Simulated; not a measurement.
# Ti3SmB2, PBE: a self-consistent calculation at fixed positions

Program: an electronic-structure code (development build), plane waves with its own PAW datasets. The cell is a known structure type with other elements put in, at an estimated volume. It was generated, and needn't be a real material.

## Input

Lengths are in Å, energies in eV and positions fractional. Keys for the starting density, mixing and convergence are left out.

```yaml
crystal:
  lattice:
    - [2.66110712, 4.60916992, 0.0]
    - [-2.66110712, 4.60916992, 0.0]
    - [0.0, 0.0, 3.17607492]
  atoms:
    - { symbol: Ti, position: [0.5, 0.5, 0.5], spin: 1.0 }
    - { symbol: Ti, position: [0.5, 0.0, 0.5], spin: -1.0 }
    - { symbol: Ti, position: [0.0, 0.5, 0.5], spin: 1.0 }
    - { symbol: Sm, position: [0.0, 0.0, 0.0], spin: -5.0 }
    - { symbol: B, position: [0.3333, 0.3334, 0.0] }
    - { symbol: B, position: [0.6666, 0.6667, 0.0] }
kpoints:
  mp_grid: { grid: [4, 4, 6], shift: [0.0, 0.0, 0.0] }
magnetization:
  spin_polarized: true
scf:
  occupations: { method: fermi_dirac }
hamiltonian:
  pseudopotentials: { kind: paw }
  xc: pbe
basis:
  ecutwfc: 420
```

## Result

- Free energy: -16055.7047 eV per cell, -2675.9508 eV per atom (its zero depends on the PAW datasets)
- Energy extrapolated to zero smearing: -16055.5874 eV per cell
- Valence electrons: 58
- k-points at the start of the run: 40
- Spin: collinear
- Total spin moment of the cell: about -5.3 μB

Electrons near each atom are the smooth valence density's integral over a sphere (radii in Å: Ti 1.40, Sm 1.40, B 1.15). The spheres may overlap, only waves up to 11 Å⁻¹ are summed, and the values aren't ionic charges. The spin moments are the program's own, from other spheres that don't overlap.

| Atom | Electrons | Spin moment, μB |
|---|---|---|
| Ti 1 | 11.53 | 0.09 |
| Ti 2 | 11.53 | 0.09 |
| Ti 3 | 11.53 | 0.09 |
| Sm 4 | 14.01 | -5.46 |
| B 5 | 3.14 | 0.03 |
| B 6 | 3.14 | 0.03 |

Long-wave Fourier components of the smooth valence density, as its integral over the cell times exp(-iG·r), in electrons:

| h k l | d, Å | Re | Im |
|---|---|---|---|
| 0 1 0 | 4.609 | 0.18 | 0.00 |
| 1 0 0 | 4.609 | 0.18 | 0.00 |
| 1 1 0 | 4.609 | 0.18 | 0.00 |
| 0 0 1 | 3.176 | -10.6 | 0.00 |
| 1 -1 0 | 2.661 | 3.64 | 0.00 |
| 1 2 0 | 2.661 | 3.64 | 0.00 |
| 2 1 0 | 2.661 | 3.64 | 0.00 |
| 0 1 1 | 2.615 | 12.9 | 0.00 |
| 0 1 -1 | 2.615 | 12.9 | 0.00 |
| 1 0 1 | 2.615 | 12.9 | 0.00 |
| 1 0 -1 | 2.615 | 12.9 | 0.00 |
| 1 1 1 | 2.615 | 12.9 | 0.00 |
| 1 1 -1 | 2.615 | 12.9 | 0.00 |
| 0 2 0 | 2.305 | 22.6 | 0.00 |

This state isn't known to be the ground state. An open f shell has many self-consistent states, and a run often ends in a higher one.
